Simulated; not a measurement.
# Ag2InLi, r2SCAN: a self-consistent calculation at fixed positions

Program: an electronic-structure code (development build), plane waves with its own PAW datasets. The cell is strained, with displaced atoms. It was generated, and needn't be a real material.

## Input

Lengths are in Å, energies in eV and positions fractional. Keys for the starting density, mixing and convergence are left out.

```yaml
crystal:
  lattice:
    - [-0.005242, 3.184667, 3.318148]
    - [3.325024, -0.007528, 3.320434]
    - [3.384571, 3.2465, -0.067075]
  atoms:
    - { symbol: Ag, position: [0.204605, 0.195045, 0.342208] }
    - { symbol: Ag, position: [0.724907, 0.821231, 0.725553] }
    - { symbol: In, position: [0.070392, 0.065329, 0.004448] }
    - { symbol: Li, position: [0.482069, 0.434789, 0.556934] }
kpoints:
  mp_grid: { grid: [5, 5, 5], shift: [0.0, 0.5, 0.0] }
magnetization:
  spin_polarized: false
scf:
  occupations: { method: gaussian, width: 0.0607 }
  lower_state_search: "off"
hamiltonian:
  pseudopotentials: { kind: paw }
  xc: r2scan
basis:
  ecutwfc: 500
```

## Result

- Free energy: -21024.2428 eV per cell, -5256.0607 eV per atom (its zero depends on the PAW datasets)
- Energy extrapolated to zero smearing: -21024.2415 eV per cell
- Valence electrons: 54
- k-points at the start of the run: 63
- Spin: not polarised

Electrons near each atom are the smooth valence density's integral over a sphere (radii in Å: Ag 1.40, In 1.40, Li 1.40). The spheres may overlap, only waves up to 11 Å⁻¹ are summed, and the values aren't ionic charges.

| Atom | Electrons |
|---|---|
| Ag 1 | 18.26 |
| Ag 2 | 18.19 |
| In 3 | 11.75 |
| Li 4 | 2.90 |

Long-wave Fourier components of the smooth valence density, as the integral over the cell of the density times exp(-iG·r), in electrons:

| h k l | d, Å | Re | Im |
|---|---|---|---|
| 0 0 1 | 3.892 | -3.18 | 2.74 |
| 0 1 0 | 3.801 | 17.6 | -5.04 |
| 1 0 0 | 3.795 | 7.86 | -3.69 |
| 1 1 1 | 3.789 | 0.91 | -7.20 |
| 0 1 1 | 3.357 | -16.8 | 3.71 |
| 1 1 0 | 3.352 | -16.9 | -9.40 |
| 1 0 1 | 3.219 | -16.3 | -4.36 |
| 1 0 -1 | 2.395 | 23.9 | 6.26 |
| 1 2 1 | 2.349 | 20.7 | -6.41 |
| 0 1 -1 | 2.346 | 21.0 | 1.28 |
| 1 1 2 | 2.342 | 24.0 | -9.77 |
| 1 -1 0 | 2.304 | 25.3 | 4.42 |
| 2 1 1 | 2.298 | 22.1 | -1.56 |
| 0 1 2 | 2.040 | 7.87 | -4.32 |

This state isn't known to be the ground state.
